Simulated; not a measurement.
# O7In2Ge2, r2SCAN: a self-consistent calculation at fixed positions

Program: an electronic-structure code (development build), plane waves with its own PAW datasets. The cell is disordered. It was generated, and needn't be a real material.

## Input

Lengths are in Å, energies in eV and positions fractional. Keys for the starting density, mixing and convergence are left out.

```yaml
crystal:
  lattice:
    - [5.527978, 1.023532, -0.465705]
    - [0.763337, 5.167532, 0.691248]
    - [0.575229, -1.176431, 5.394248]
  atoms:
    - { symbol: O, position: [0.723715, 0.148065, 0.08209] }
    - { symbol: O, position: [0.725712, 0.169789, 0.689161] }
    - { symbol: O, position: [0.075247, 0.90967, 0.071648] }
    - { symbol: O, position: [0.423627, 0.041518, 0.169664] }
    - { symbol: O, position: [0.433202, 0.27794, 0.465299] }
    - { symbol: O, position: [0.08461, 0.109307, 0.776793] }
    - { symbol: O, position: [0.97132, 0.794117, 0.667924] }
    - { symbol: In, position: [0.317927, 0.443574, 0.905137] }
    - { symbol: In, position: [0.551361, 0.713012, 0.505586] }
    - { symbol: Ge, position: [0.763822, 0.676658, 0.000475] }
    - { symbol: Ge, position: [0.019253, 0.305671, 0.330416] }
kpoints:
  mp_grid: { grid: [4, 4, 3], shift: [0.0, 0.0, 0.0] }
magnetization:
  spin_polarized: false
scf:
  occupations: { method: fermi_dirac, width: 0.0274 }
  lower_state_search: "off"
hamiltonian:
  pseudopotentials: { kind: paw }
  xc: r2scan
basis:
  ecutwfc: 500
```

## Result

- Free energy: -23783.3154 eV per cell, -2162.1196 eV per atom (its zero depends on the PAW datasets)
- Energy extrapolated to zero smearing: -23783.3035 eV per cell
- Valence electrons: 96
- k-points at the start of the run: 26
- Spin: not polarised

Electrons near each atom are the smooth valence density's integral over a sphere (radii in Å: O 0.95, In 1.40, Ge 1.40). The spheres may overlap, only waves up to 11 Å⁻¹ are summed, and the values aren't ionic charges.

| Atom | Electrons |
|---|---|
| O 1 | 5.34 |
| O 2 | 5.27 |
| O 3 | 5.34 |
| O 4 | 5.36 |
| O 5 | 5.38 |
| O 6 | 5.29 |
| O 7 | 5.34 |
| In 8 | 11.17 |
| In 9 | 11.18 |
| Ge 10 | 12.47 |
| Ge 11 | 12.37 |

Long-wave Fourier components of the smooth valence density, as its integral over the cell times exp(-iG·r), in electrons:

| h k l | d, Å | Re | Im |
|---|---|---|---|
| 0 0 1 | 5.539 | 7.54 | -0.08 |
| 1 0 0 | 5.365 | 2.05 | 6.08 |
| 0 1 0 | 5.001 | -1.07 | -5.10 |
| 1 1 0 | 4.397 | -7.01 | -2.53 |
| 1 0 1 | 3.860 | 4.91 | 1.45 |
| 1 0 -1 | 3.848 | 5.72 | 2.78 |
| 0 1 -1 | 3.834 | 8.10 | 6.76 |
| 0 1 1 | 3.601 | -6.46 | 3.48 |
| 1 1 -1 | 3.536 | 11.5 | -0.40 |
| 1 1 1 | 3.359 | -14.0 | 20.0 |
| 1 -1 0 | 3.199 | 15.5 | 6.06 |
| 1 -1 1 | 2.822 | 7.46 | 0.81 |
| 0 0 2 | 2.769 | 11.2 | 0.15 |
| 2 1 0 | 2.743 | 8.37 | -9.98 |

This state isn't known to be the ground state.
